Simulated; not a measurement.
# Ca6Ir6O18, r2SCAN: a self-consistent calculation at fixed positions

Program: an electronic-structure code (development build), plane waves with its own PAW datasets. The cell is a slab in vacuum. It was generated, and needn't be a real material.

## Input

Lengths are in Å, energies in eV and positions fractional. Keys for the starting density, mixing and convergence are left out.

```yaml
crystal:
  lattice:
    - [7.313565, 0.0, 0.0]
    - [0.002274, 3.142199, 0.0]
    - [0.0, 0.0, 30.70117496]
  atoms:
    - { symbol: Ca, position: [0.75543, 0.304551, 0.39879152] }
    - { symbol: Ca, position: [0.748451, 0.815884, 0.56077902] }
    - { symbol: Ca, position: [0.74165, 0.31127, 0.72313763] }
    - { symbol: Ca, position: [0.255848, 0.792244, 0.39805838] }
    - { symbol: Ca, position: [0.257184, 0.311962, 0.56112892] }
    - { symbol: Ca, position: [0.239901, 0.809165, 0.72181904] }
    - { symbol: Ir, position: [0.001037, 0.79842, 0.3175963] }
    - { symbol: Ir, position: [0.002387, 0.29818, 0.47899684] }
    - { symbol: Ir, position: [0.001255, 0.807945, 0.64082226] }
    - { symbol: Ir, position: [0.489497, 0.799464, 0.31626029] }
    - { symbol: Ir, position: [0.500648, 0.319846, 0.47909302] }
    - { symbol: Ir, position: [0.497434, 0.815119, 0.64158418] }
    - { symbol: O, position: [0.75652, 0.806019, 0.3423072] }
    - { symbol: O, position: [0.750219, 0.335133, 0.50517326] }
    - { symbol: O, position: [0.740021, 0.804324, 0.66757277] }
    - { symbol: O, position: [0.255551, 0.80265, 0.29287783] }
    - { symbol: O, position: [0.246116, 0.352032, 0.4557348] }
    - { symbol: O, position: [0.246102, 0.804889, 0.61867433] }
    - { symbol: O, position: [0.952201, 0.314026, 0.27686237] }
    - { symbol: O, position: [0.939597, 0.826486, 0.43963981] }
    - { symbol: O, position: [0.950329, 0.306276, 0.59939987] }
    - { symbol: O, position: [0.454215, 0.298094, 0.3608061] }
    - { symbol: O, position: [0.445621, 0.82361, 0.51992163] }
    - { symbol: O, position: [0.449509, 0.329802, 0.68352537] }
    - { symbol: O, position: [0.04359, 0.292872, 0.36069173] }
    - { symbol: O, position: [0.045079, 0.819511, 0.52164163] }
    - { symbol: O, position: [0.056454, 0.308249, 0.68302323] }
    - { symbol: O, position: [0.544247, 0.293598, 0.27809841] }
    - { symbol: O, position: [0.551322, 0.812367, 0.44103944] }
    - { symbol: O, position: [0.549705, 0.313185, 0.59774501] }
kpoints:
  mp_grid: { grid: [3, 6, 1], shift: [0.5, 0.0, 0.0] }
magnetization:
  spin_polarized: false
scf:
  occupations: { method: fermi_dirac }
  lower_state_search: "off"
hamiltonian:
  pseudopotentials: { kind: paw }
  xc: r2scan
efield:
  axis: 3
  dipole_correction: true
basis:
  ecutwfc: 500
```

## Result

- Free energy: -92857.5554 eV per cell, -3095.2518 eV per atom (its zero depends on the PAW datasets)
- Energy extrapolated to zero smearing: -92857.2665 eV per cell
- Valence electrons: 270
- k-points at the start of the run: 10
- Spin: not polarised

Electrons near each atom are the smooth valence density's integral over a sphere (radii in Å: Ca 1.40, Ir 1.40, O 0.95). The spheres may overlap, only waves up to 11 Å⁻¹ are summed, and the values aren't ionic charges.

| Atom | Electrons |
|---|---|
| Ca 1 | 8.62 |
| Ca 2 | 8.63 |
| Ca 3 | 8.50 |
| Ca 4 | 8.60 |
| Ca 5 | 8.59 |
| Ca 6 | 8.47 |
| Ir 7 | 16.25 |
| Ir 8 | 16.43 |
| Ir 9 | 16.37 |
| Ir 10 | 16.35 |
| Ir 11 | 16.47 |
| Ir 12 | 16.39 |
| O 13 | 5.75 |
| O 14 | 5.77 |
| O 15 | 5.77 |
| O 16 | 5.66 |
| O 17 | 5.80 |
| O 18 | 5.82 |
| O 19 | 5.50 |
| O 20 | 5.74 |
| O 21 | 5.72 |
| O 22 | 5.70 |
| O 23 | 5.73 |
| O 24 | 5.73 |
| O 25 | 5.71 |
| O 26 | 5.71 |
| O 27 | 5.72 |
| O 28 | 5.55 |
| O 29 | 5.76 |
| O 30 | 5.70 |

Long-wave Fourier components of the smooth valence density, as its integral over the cell times exp(-iG·r), in electrons:

| h k l | d, Å | Re | Im |
|---|---|---|---|
| 0 0 1 | 30.701 | -178 | -2.87 |
| 0 0 2 | 15.351 | 8.42 | 0.11 |
| 0 0 3 | 10.234 | 61.5 | 5.53 |
| 0 0 4 | 7.675 | -8.56 | -1.28 |
| 1 0 0 | 7.314 | -0.48 | -1.31 |
| 1 0 1 | 7.114 | 0.01 | 0.03 |
| 1 0 -1 | 7.114 | 0.43 | 0.67 |
| 1 0 2 | 6.603 | -0.27 | 2.01 |
| 1 0 -2 | 6.603 | 0.53 | 0.85 |
| 0 0 5 | 6.140 | -50.9 | -18.3 |
| 1 0 3 | 5.950 | 1.36 | -2.35 |
| 1 0 -3 | 5.950 | -1.02 | -1.32 |
| 1 0 4 | 5.295 | -1.39 | 0.39 |
| 1 0 -4 | 5.295 | -0.63 | 0.45 |

This state isn't known to be the ground state.
